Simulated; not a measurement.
# Hf2S2O2, r2SCAN: a self-consistent calculation at fixed positions

Program: an electronic-structure code (development build), plane waves with its own PAW datasets. The cell is a known structure type with other elements put in, then strained and with its atoms displaced. It was generated, and needn't be a real material.

## Input

Lengths are in Å, energies in eV and positions fractional. Keys for the starting density, mixing and convergence are left out.

```yaml
crystal:
  lattice:
    - [3.738907, -0.017042, -0.002906]
    - [-0.017042, 3.570575, -0.013223]
    - [-0.005196, -0.023641, 6.505844]
  atoms:
    - { symbol: Hf, position: [0.275592, 0.297615, 0.176163] }
    - { symbol: Hf, position: [0.836889, 0.738313, 0.828997] }
    - { symbol: S, position: [0.249392, 0.222097, 0.585196] }
    - { symbol: S, position: [0.746947, 0.710651, 0.372541] }
    - { symbol: O, position: [0.729715, 0.284533, 0.974624] }
    - { symbol: O, position: [0.245076, 0.76811, 0.998495] }
kpoints:
  mp_grid: { grid: [5, 5, 3], shift: [0.5, 0.0, 0.0] }
magnetization:
  spin_polarized: false
scf:
  occupations: { method: fermi_dirac }
  lower_state_search: "off"
hamiltonian:
  pseudopotentials: { kind: paw }
  xc: r2scan
basis:
  ecutwfc: 500
```

## Result

- Free energy: -34424.0834 eV per cell, -5737.3472 eV per atom (its zero depends on the PAW datasets)
- Energy extrapolated to zero smearing: -34424.0834 eV per cell
- Valence electrons: 76
- k-points at the start of the run: 38
- Spin: not polarised

Electrons near each atom are the smooth valence density's integral over a sphere (radii in Å: Hf 1.40, S 1.32, O 0.95). The spheres may overlap, only waves up to 11 Å⁻¹ are summed, and the values aren't ionic charges.

| Atom | Electrons |
|---|---|
| Hf 1 | 24.00 |
| Hf 2 | 24.36 |
| S 3 | 5.39 |
| S 4 | 5.40 |
| O 5 | 5.91 |
| O 6 | 5.95 |

Long-wave Fourier components of the smooth valence density, as its integral over the cell times exp(-iG·r), in electrons:

| h k l | d, Å | Re | Im |
|---|---|---|---|
| 0 0 1 | 6.506 | 24.8 | -0.46 |
| 1 0 0 | 3.739 | 6.50 | -2.63 |
| 0 1 0 | 3.570 | -7.83 | 0.79 |
| 0 0 2 | 3.253 | -10.4 | 2.55 |
| 1 0 -1 | 3.244 | 29.4 | -11.1 |
| 1 0 1 | 3.239 | -23.8 | 10.7 |
| 0 1 -1 | 3.140 | 23.3 | -2.70 |
| 0 1 1 | 3.120 | -30.0 | 5.68 |
| 1 -1 0 | 2.594 | 24.2 | -9.72 |
| 1 1 0 | 2.570 | -23.3 | 12.5 |
| 1 0 -2 | 2.456 | 23.8 | -7.47 |
| 1 0 2 | 2.452 | -30.0 | 8.96 |
| 0 1 -2 | 2.413 | 28.5 | -1.79 |
| 1 -1 1 | 2.413 | 11.8 | -8.01 |

This state isn't known to be the ground state.
